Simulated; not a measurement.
# Hf16Au8, PBE: a self-consistent calculation at fixed positions

Program: an electronic-structure code (development build), plane waves with its own PAW datasets. The cell is strained, with displaced atoms. It was generated, and needn't be a real material.

## Input

Lengths are in Å, energies in eV and positions fractional. Keys for the starting density, mixing and convergence are left out.

```yaml
crystal:
  lattice:
    - [-0.142905, 6.531975, -0.051305]
    - [4.879005, -1.786246, 5.796067]
    - [8.302132, 1.500435, -6.017994]
  atoms:
    - { symbol: Hf, position: [0.17133, 0.916326, 0.249247] }
    - { symbol: Hf, position: [0.175925, 0.424644, 0.742566] }
    - { symbol: Hf, position: [0.170053, 0.68076, 0.992504] }
    - { symbol: Hf, position: [0.175049, 0.178947, 0.490124] }
    - { symbol: Hf, position: [0.67814, 0.928028, 0.249582] }
    - { symbol: Hf, position: [0.668443, 0.428217, 0.736946] }
    - { symbol: Hf, position: [0.677037, 0.673298, 0.003448] }
    - { symbol: Hf, position: [0.671861, 0.182262, 0.490113] }
    - { symbol: Hf, position: [0.332076, 0.81974, 0.510219] }
    - { symbol: Hf, position: [0.330406, 0.312827, 0.006797] }
    - { symbol: Hf, position: [0.335664, 0.573514, 0.255043] }
    - { symbol: Hf, position: [0.334134, 0.078726, 0.75767] }
    - { symbol: Hf, position: [0.831508, 0.824888, 0.496913] }
    - { symbol: Hf, position: [0.828789, 0.322996, 0.999375] }
    - { symbol: Hf, position: [0.833585, 0.565479, 0.262557] }
    - { symbol: Hf, position: [0.834938, 0.080882, 0.757959] }
    - { symbol: Au, position: [0.994411, 0.000954, 0.998185] }
    - { symbol: Au, position: [0.002051, 0.494829, 0.493885] }
    - { symbol: Au, position: [0.999782, 0.744724, 0.747788] }
    - { symbol: Au, position: [0.000746, 0.249966, 0.240615] }
    - { symbol: Au, position: [0.501542, 0.000629, 0.000193] }
    - { symbol: Au, position: [0.498704, 0.491293, 0.49344] }
    - { symbol: Au, position: [0.509029, 0.749744, 0.74574] }
    - { symbol: Au, position: [0.50068, 0.253838, 0.256962] }
kpoints:
  mp_grid: { grid: [3, 3, 2], shift: [0.5, 0.5, 0.0] }
magnetization:
  spin_polarized: false
scf:
  occupations: { method: fermi_dirac }
  lower_state_search: "off"
hamiltonian:
  pseudopotentials: { kind: paw }
  xc: pbe
basis:
  ecutwfc: 420
```

## Result

- Free energy: -356746.0160 eV per cell, -14864.4173 eV per atom (its zero depends on the PAW datasets)
- Energy extrapolated to zero smearing: -356745.8074 eV per cell
- Valence electrons: 568
- k-points at the start of the run: 10
- Spin: not polarised

Electrons near each atom are the smooth valence density's integral over a sphere (radii in Å: Hf 1.40, Au 1.40). The spheres may overlap, only waves up to 11 Å⁻¹ are summed, and the values aren't ionic charges.

| Atom | Electrons |
|---|---|
| Hf 1 | 23.91 |
| Hf 2 | 23.91 |
| Hf 3 | 23.87 |
| Hf 4 | 23.91 |
| Hf 5 | 23.92 |
| Hf 6 | 23.91 |
| Hf 7 | 23.89 |
| Hf 8 | 23.92 |
| Hf 9 | 23.89 |
| Hf 10 | 23.89 |
| Hf 11 | 23.92 |
| Hf 12 | 23.90 |
| Hf 13 | 23.92 |
| Hf 14 | 23.91 |
| Hf 15 | 23.94 |
| Hf 16 | 23.90 |
| Au 17 | 17.98 |
| Au 18 | 17.99 |
| Au 19 | 17.94 |
| Au 20 | 17.98 |
| Au 21 | 17.97 |
| Au 22 | 18.02 |
| Au 23 | 17.94 |
| Au 24 | 17.99 |

Long-wave Fourier components of the smooth valence density, as its integral over the cell times exp(-iG·r), in electrons:

| h k l | d, Å | Re | Im |
|---|---|---|---|
| 0 0 1 | 10.246 | -3.68 | -3.61 |
| 0 1 0 | 7.519 | -2.76 | -4.38 |
| 0 1 1 | 6.282 | 6.92 | 0.17 |
| 1 0 0 | 6.261 | 0.00 | 1.83 |
| 0 1 -1 | 5.863 | -18.5 | -1.55 |
| 1 0 1 | 5.726 | 5.27 | -0.60 |
| 1 -1 0 | 5.563 | 0.68 | -2.99 |
| 0 0 2 | 5.123 | 0.23 | 7.25 |
| 1 -1 1 | 5.052 | -0.41 | -0.90 |
| 1 0 -1 | 5.027 | 0.66 | 0.92 |
| 1 -1 -1 | 4.740 | -0.06 | 1.78 |
| 0 1 2 | 4.383 | 5.07 | 2.43 |
| 1 1 0 | 4.300 | 1.29 | 1.89 |
| 1 0 2 | 4.282 | -2.25 | 3.85 |

This state isn't known to be the ground state.
